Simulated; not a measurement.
# Co2Al2Ge2, r2SCAN: a self-consistent calculation at fixed positions

Program: an electronic-structure code (development build), plane waves with its own PAW datasets. The cell is a known structure type with other elements put in, at an estimated volume. It was generated, and needn't be a real material.

## Input

Lengths are in Å, energies in eV and positions fractional. Keys for the starting density, mixing and convergence are left out.

```yaml
crystal:
  lattice:
    - [3.854348, 0.0, 0.0]
    - [0.0, 3.854348, 0.0]
    - [0.0, 0.0, 5.842577]
  atoms:
    - { symbol: Co, position: [0.0, 0.0, 0.0] }
    - { symbol: Co, position: [0.5, 0.5, 0.0] }
    - { symbol: Al, position: [0.5, 0.0, 0.727] }
    - { symbol: Al, position: [0.0, 0.5, 0.273] }
    - { symbol: Ge, position: [0.5, 0.0, 0.28] }
    - { symbol: Ge, position: [0.0, 0.5, 0.72] }
kpoints:
  mp_grid: { grid: [5, 5, 3], shift: [0.5, 0.5, 0.0] }
magnetization:
  spin_polarized: false
scf:
  occupations: { method: cold, width: 0.0163 }
  lower_state_search: "off"
hamiltonian:
  pseudopotentials: { kind: paw }
  xc: r2scan
basis:
  ecutwfc: 500
```

## Result

- Free energy: -19950.8917 eV per cell, -3325.1486 eV per atom (its zero depends on the PAW datasets)
- Energy extrapolated to zero smearing: -19950.8917 eV per cell
- Valence electrons: 68
- k-points at the start of the run: 12
- Spin: not polarised

Electrons near each atom are the smooth valence density's integral over a sphere (radii in Å: Co 1.39, Al 1.40, Ge 1.40). The spheres may overlap, only waves up to 11 Å⁻¹ are summed, and the values aren't ionic charges.

| Atom | Electrons |
|---|---|
| Co 1 | 17.09 |
| Co 2 | 17.09 |
| Al 3 | 2.31 |
| Al 4 | 2.31 |
| Ge 5 | 13.29 |
| Ge 6 | 13.29 |

Long-wave Fourier components of the smooth valence density, as its integral over the cell times exp(-iG·r), in electrons:

| h k l | d, Å | Re | Im |
|---|---|---|---|
| 0 0 1 | 5.843 | 26.0 | 0.00 |
| 0 1 1 | 3.217 | 0.00 | -18.5 |
| 0 1 -1 | 3.217 | 0.00 | 18.5 |
| 1 0 1 | 3.217 | 0.00 | 18.5 |
| 1 0 -1 | 3.217 | 0.00 | -18.5 |
| 0 0 2 | 2.921 | 6.45 | 0.00 |
| 1 1 0 | 2.725 | 5.16 | 0.00 |
| 1 -1 0 | 2.725 | 5.16 | 0.00 |
| 1 1 1 | 2.470 | 25.8 | 0.00 |
| 1 1 -1 | 2.470 | 25.8 | 0.00 |
| 1 -1 1 | 2.470 | 25.8 | 0.00 |
| 1 -1 -1 | 2.470 | 25.8 | 0.00 |
| 0 1 2 | 2.328 | 0.00 | 6.19 |
| 0 1 -2 | 2.328 | 0.00 | -6.19 |

This state isn't known to be the ground state.
